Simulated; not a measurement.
# Cu4Si2Zr3, PBE: a self-consistent calculation at fixed positions

Program: an electronic-structure code (development build), plane waves with its own PAW datasets. The cell is strained, with displaced atoms. It was generated, and needn't be a real material.

## Input

Lengths are in Å, energies in eV and positions fractional. Keys for the starting density, mixing and convergence are left out.

```yaml
crystal:
  lattice:
    - [3.145589, 5.440486, 0.007302]
    - [-3.18432, 5.462847, 0.039335]
    - [-0.020009, 0.016818, 3.938188]
  atoms:
    - { symbol: Cu, position: [0.009995, 0.973405, 0.480263] }
    - { symbol: Cu, position: [0.287372, 0.7402, 0.98066] }
    - { symbol: Cu, position: [0.756452, 0.99252, 0.022063] }
    - { symbol: Cu, position: [0.995523, 0.248871, 0.972512] }
    - { symbol: Si, position: [0.343596, 0.311769, 0.007951] }
    - { symbol: Si, position: [0.679614, 0.64856, 0.015224] }
    - { symbol: Zr, position: [0.581458, 0.436541, 0.473226] }
    - { symbol: Zr, position: [0.414353, 0.009433, 0.493043] }
    - { symbol: Zr, position: [0.977507, 0.598109, 0.527625] }
kpoints:
  mp_grid: { grid: [4, 4, 5], shift: [0.5, 0.0, 0.5] }
magnetization:
  spin_polarized: false
scf:
  occupations: { method: fermi_dirac }
  lower_state_search: "off"
hamiltonian:
  pseudopotentials: { kind: paw }
  xc: pbe
basis:
  ecutwfc: 420
```

## Result

- Free energy: -40327.6489 eV per cell, -4480.8499 eV per atom (its zero depends on the PAW datasets)
- Energy extrapolated to zero smearing: -40327.5963 eV per cell
- Valence electrons: 120
- k-points at the start of the run: 40
- Spin: not polarised

Electrons near each atom are the smooth valence density's integral over a sphere (radii in Å: Cu 1.40, Si 1.40, Zr 1.40). The spheres may overlap, only waves up to 11 Å⁻¹ are summed, and the values aren't ionic charges.

| Atom | Electrons |
|---|---|
| Cu 1 | 18.85 |
| Cu 2 | 18.87 |
| Cu 3 | 18.82 |
| Cu 4 | 18.83 |
| Si 5 | 3.74 |
| Si 6 | 4.02 |
| Zr 7 | 10.19 |
| Zr 8 | 10.16 |
| Zr 9 | 10.19 |

Long-wave Fourier components of the smooth valence density, as its integral over the cell times exp(-iG·r), in electrons:

| h k l | d, Å | Re | Im |
|---|---|---|---|
| 0 1 0 | 5.491 | 23.9 | 4.58 |
| 1 0 0 | 5.457 | 21.7 | 1.20 |
| 1 1 0 | 5.451 | 24.6 | -2.44 |
| 0 0 1 | 3.938 | 12.8 | -0.10 |
| 0 1 1 | 3.220 | 2.77 | -6.78 |
| 1 1 1 | 3.205 | 8.27 | -4.99 |
| 1 0 -1 | 3.200 | -3.48 | -1.51 |
| 1 0 1 | 3.187 | 4.41 | 3.69 |
| 0 1 -1 | 3.180 | 2.46 | 1.41 |
| 1 1 -1 | 3.179 | -0.44 | -1.66 |
| 1 -1 0 | 3.165 | -2.06 | 17.4 |
| 1 2 0 | 3.161 | -5.96 | 23.8 |
| 2 1 0 | 3.142 | -10.1 | -16.5 |
| 0 2 0 | 2.745 | 9.06 | 1.86 |

This state isn't known to be the ground state.
